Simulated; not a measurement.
# VTaRb2Br6, r2SCAN: a self-consistent calculation at fixed positions

Program: an electronic-structure code (development build), plane waves with its own PAW datasets. The cell is a crystal's, with a point defect. It was generated, and needn't be a real material.

## Input

Lengths are in Å, energies in eV and positions fractional. Keys for the starting density, mixing and convergence are left out.

```yaml
crystal:
  lattice:
    - [7.427585, 0.092588, 0.038938]
    - [-3.633608, 6.385404, 0.033717]
    - [0.033009, 0.052062, 6.239177]
  atoms:
    - { symbol: V, position: [0.996466, 0.026146, 0.014159] }
    - { symbol: Ta, position: [0.023341, 0.033876, 0.483294] }
    - { symbol: Rb, position: [0.330003, 0.676738, 0.751283] }
    - { symbol: Rb, position: [0.665193, 0.366451, 0.233751] }
    - { symbol: Br, position: [0.16732, 0.327637, 0.225369] }
    - { symbol: Br, position: [0.824619, 0.173371, 0.730469] }
    - { symbol: Br, position: [0.667878, 0.834555, 0.207088] }
    - { symbol: Br, position: [0.841578, 0.670063, 0.753194] }
    - { symbol: Br, position: [0.191027, 0.851815, 0.263215] }
    - { symbol: Br, position: [0.372001, 0.172583, 0.788336] }
kpoints:
  mp_grid: { grid: [3, 3, 3], shift: [0.5, 0.0, 0.5] }
magnetization:
  spin_polarized: false
scf:
  occupations: { method: fermi_dirac }
  lower_state_search: "off"
hamiltonian:
  pseudopotentials: { kind: paw }
  xc: r2scan
total_charge: -1
basis:
  ecutwfc: 500
```

## Result

- Free energy: -36176.7918 eV per cell, -3617.6792 eV per atom (its zero depends on the PAW datasets)
- Energy extrapolated to zero smearing: -36176.6167 eV per cell
- Valence electrons: 87
- k-points at the start of the run: 14
- Spin: not polarised

Electrons near each atom are the smooth valence density's integral over a sphere (radii in Å: V 1.40, Ta 1.40, Rb 1.40, Br 1.40). The spheres may overlap, only waves up to 11 Å⁻¹ are summed, and the values aren't ionic charges.

| Atom | Electrons |
|---|---|
| V 1 | 12.18 |
| Ta 2 | 11.20 |
| Rb 3 | 7.45 |
| Rb 4 | 7.46 |
| Br 5 | 6.37 |
| Br 6 | 6.21 |
| Br 7 | 6.23 |
| Br 8 | 6.16 |
| Br 9 | 6.21 |
| Br 10 | 6.15 |

Long-wave Fourier components of the smooth valence density, as its integral over the cell times exp(-iG·r), in electrons:

| h k l | d, Å | Re | Im |
|---|---|---|---|
| 1 0 0 | 6.501 | 19.2 | -0.98 |
| 0 1 0 | 6.429 | 20.5 | -3.77 |
| 1 -1 0 | 6.362 | 20.1 | 0.99 |
| 0 0 1 | 6.238 | 4.20 | -2.04 |
| 1 0 1 | 4.540 | 0.31 | -0.40 |
| 0 1 1 | 4.514 | -1.40 | -1.94 |
| 1 0 -1 | 4.463 | -1.47 | 3.71 |
| 1 -1 1 | 4.456 | 1.08 | -3.69 |
| 1 -1 -1 | 4.453 | 4.42 | 6.05 |
| 0 1 -1 | 4.441 | 3.47 | 1.08 |
| 1 1 0 | 3.753 | 19.5 | -5.25 |
| 2 -1 0 | 3.713 | 20.2 | 4.53 |
| 1 -2 0 | 3.673 | 18.5 | 7.35 |
| 2 0 0 | 3.250 | 1.98 | -0.80 |

This state isn't known to be the ground state.
